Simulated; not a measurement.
# Cd4As6I2, PBE +U: a self-consistent calculation at fixed positions

Program: an electronic-structure code (development build), plane waves with its own PAW datasets. The cell is strained, with displaced atoms. It was generated, and needn't be a real material.

## Input

Lengths are in Å, energies in eV and positions fractional. Keys for the starting density, mixing and convergence are left out.

```yaml
crystal:
  lattice:
    - [4.317202, 4.756057, 0.032441]
    - [4.178353, -4.633968, 0.035797]
    - [1.416761, 0.024002, -7.961956]
  atoms:
    - { symbol: Cd, position: [0.365713, 0.120003, 0.703079] }
    - { symbol: Cd, position: [0.890912, 0.576755, 0.83385] }
    - { symbol: Cd, position: [0.614359, 0.932439, 0.25105] }
    - { symbol: Cd, position: [0.098781, 0.373494, 0.177035] }
    - { symbol: As, position: [0.123439, 0.075437, 0.003931] }
    - { symbol: As, position: [0.981518, 0.866057, 0.429014] }
    - { symbol: As, position: [0.848795, 0.945493, 0.99396] }
    - { symbol: As, position: [0.04899, 0.165337, 0.504185] }
    - { symbol: As, position: [0.780942, 0.251684, 0.761536] }
    - { symbol: As, position: [0.254597, 0.825344, 0.232006] }
    - { symbol: I, position: [0.336341, 0.645092, 0.716846] }
    - { symbol: I, position: [0.638299, 0.406895, 0.223156] }
kpoints:
  mp_grid: { grid: [3, 3, 3], shift: [0.5, 0.0, 0.5] }
magnetization:
  spin_polarized: false
scf:
  occupations: { method: gaussian, width: 0.0193 }
  lower_state_search: "off"
hamiltonian:
  pseudopotentials: { kind: paw }
  xc: pbe
  hubbard:
    projectors: all-electron-ortho-atomic
    sites: [{ species: I, l: p, u_eff: 1.28 }]
basis:
  ecutwfc: 420
```

## Result

- Free energy: -77175.4004 eV per cell, -6431.2834 eV per atom (its zero depends on the PAW datasets)
- Energy extrapolated to zero smearing: -77175.4004 eV per cell
- Valence electrons: 204
- k-points at the start of the run: 14
- Spin: not polarised

Electrons near each atom are the smooth valence density's integral over a sphere (radii in Å: Cd 1.40, As 1.40, I 1.40). The spheres may overlap, only waves up to 11 Å⁻¹ are summed, and the values aren't ionic charges.

| Atom | Electrons |
|---|---|
| Cd 1 | 18.68 |
| Cd 2 | 18.88 |
| Cd 3 | 18.94 |
| Cd 4 | 18.75 |
| As 5 | 15.00 |
| As 6 | 14.53 |
| As 7 | 14.96 |
| As 8 | 14.38 |
| As 9 | 14.13 |
| As 10 | 14.23 |
| I 11 | 15.13 |
| I 12 | 15.14 |

Eigenvalues of the Hubbard occupation matrices (for one spin):

- I 11 5p: 0.92 0.92 0.97
- I 12 5p: 0.91 0.92 0.96

Long-wave Fourier components of the smooth valence density, as its integral over the cell times exp(-iG·r), in electrons:

| h k l | d, Å | Re | Im |
|---|---|---|---|
| 0 0 1 | 7.973 | 15.4 | -6.96 |
| 1 0 0 | 6.339 | 31.7 | -3.35 |
| 0 1 0 | 6.162 | 25.8 | -10.5 |
| 1 0 1 | 5.302 | 11.7 | 13.0 |
| 0 1 1 | 5.193 | 3.39 | -12.6 |
| 1 -1 0 | 4.694 | -1.49 | -0.79 |
| 1 0 -1 | 4.680 | 6.73 | 11.6 |
| 0 1 -1 | 4.610 | -16.7 | 11.4 |
| 1 1 0 | 4.187 | 0.98 | -14.8 |
| 1 -1 1 | 4.047 | 20.2 | -4.89 |
| 1 -1 -1 | 4.043 | -22.1 | 8.17 |
| 1 1 1 | 3.992 | -8.30 | -1.84 |
| 0 0 2 | 3.986 | -49.4 | -8.53 |
| 1 0 2 | 3.587 | 20.3 | 18.7 |

This state isn't known to be the ground state.
